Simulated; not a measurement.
# Te2Pd4Se4, PBE: a self-consistent calculation at fixed positions

Program: an electronic-structure code (development build), plane waves with its own PAW datasets. The cell is disordered. It was generated, and needn't be a real material.

## Input

Lengths are in Å, energies in eV and positions fractional. Keys for the starting density, mixing and convergence are left out.

```yaml
crystal:
  lattice:
    - [6.844889, 0.841986, 0.453114]
    - [-1.264211, 6.125415, 0.624426]
    - [-0.802783, 1.230839, 6.87259]
  atoms:
    - { symbol: Te, position: [0.243785, 0.20696, 0.568752] }
    - { symbol: Te, position: [0.472631, 0.151257, 0.979021] }
    - { symbol: Pd, position: [0.198364, 0.72865, 0.964097] }
    - { symbol: Pd, position: [0.651867, 0.124777, 0.409908] }
    - { symbol: Pd, position: [0.991142, 0.601626, 0.591896] }
    - { symbol: Pd, position: [0.579095, 0.665423, 0.752358] }
    - { symbol: Se, position: [0.869659, 0.373908, 0.029865] }
    - { symbol: Se, position: [0.106255, 0.00619, 0.237533] }
    - { symbol: Se, position: [0.705101, 0.67837, 0.234869] }
    - { symbol: Se, position: [0.868656, 0.04119, 0.810148] }
kpoints:
  mp_grid: { grid: [3, 3, 3], shift: [0.0, 0.0, 0.0] }
magnetization:
  spin_polarized: false
scf:
  occupations: { method: fermi_dirac }
  lower_state_search: "off"
hamiltonian:
  pseudopotentials: { kind: paw }
  xc: pbe
basis:
  ecutwfc: 420
```

## Result

- Free energy: -63721.5985 eV per cell, -6372.1599 eV per atom (its zero depends on the PAW datasets)
- Energy extrapolated to zero smearing: -63721.4434 eV per cell
- Valence electrons: 168
- k-points at the start of the run: 14
- Spin: not polarised

Electrons near each atom are the smooth valence density's integral over a sphere (radii in Å: Te 1.40, Pd 1.40, Se 1.40). The spheres may overlap, only waves up to 11 Å⁻¹ are summed, and the values aren't ionic charges.

| Atom | Electrons |
|---|---|
| Te 1 | 13.80 |
| Te 2 | 13.81 |
| Pd 3 | 16.86 |
| Pd 4 | 16.84 |
| Pd 5 | 16.83 |
| Pd 6 | 16.85 |
| Se 7 | 14.61 |
| Se 8 | 14.61 |
| Se 9 | 14.56 |
| Se 10 | 14.60 |

Long-wave Fourier components of the smooth valence density, as its integral over the cell times exp(-iG·r), in electrons:

| h k l | d, Å | Re | Im |
|---|---|---|---|
| 1 0 0 | 6.892 | 11.7 | 16.6 |
| 0 0 1 | 6.724 | 12.0 | 9.64 |
| 0 1 0 | 6.000 | 11.6 | 2.26 |
| 0 1 1 | 5.305 | -8.34 | -4.29 |
| 1 0 -1 | 4.829 | -5.50 | -0.96 |
| 1 0 1 | 4.798 | 4.30 | -2.37 |
| 1 -1 0 | 4.688 | -4.34 | -14.8 |
| 1 1 0 | 4.378 | -4.45 | -4.24 |
| 1 -1 -1 | 4.345 | 1.99 | -1.71 |
| 1 1 1 | 4.076 | 17.2 | -12.8 |
| 0 1 -1 | 3.945 | 6.12 | 17.5 |
| 1 -1 1 | 3.487 | -31.2 | -2.03 |
| 2 0 0 | 3.446 | -4.17 | -20.8 |
| 0 1 2 | 3.380 | -5.35 | -4.41 |

This state isn't known to be the ground state.
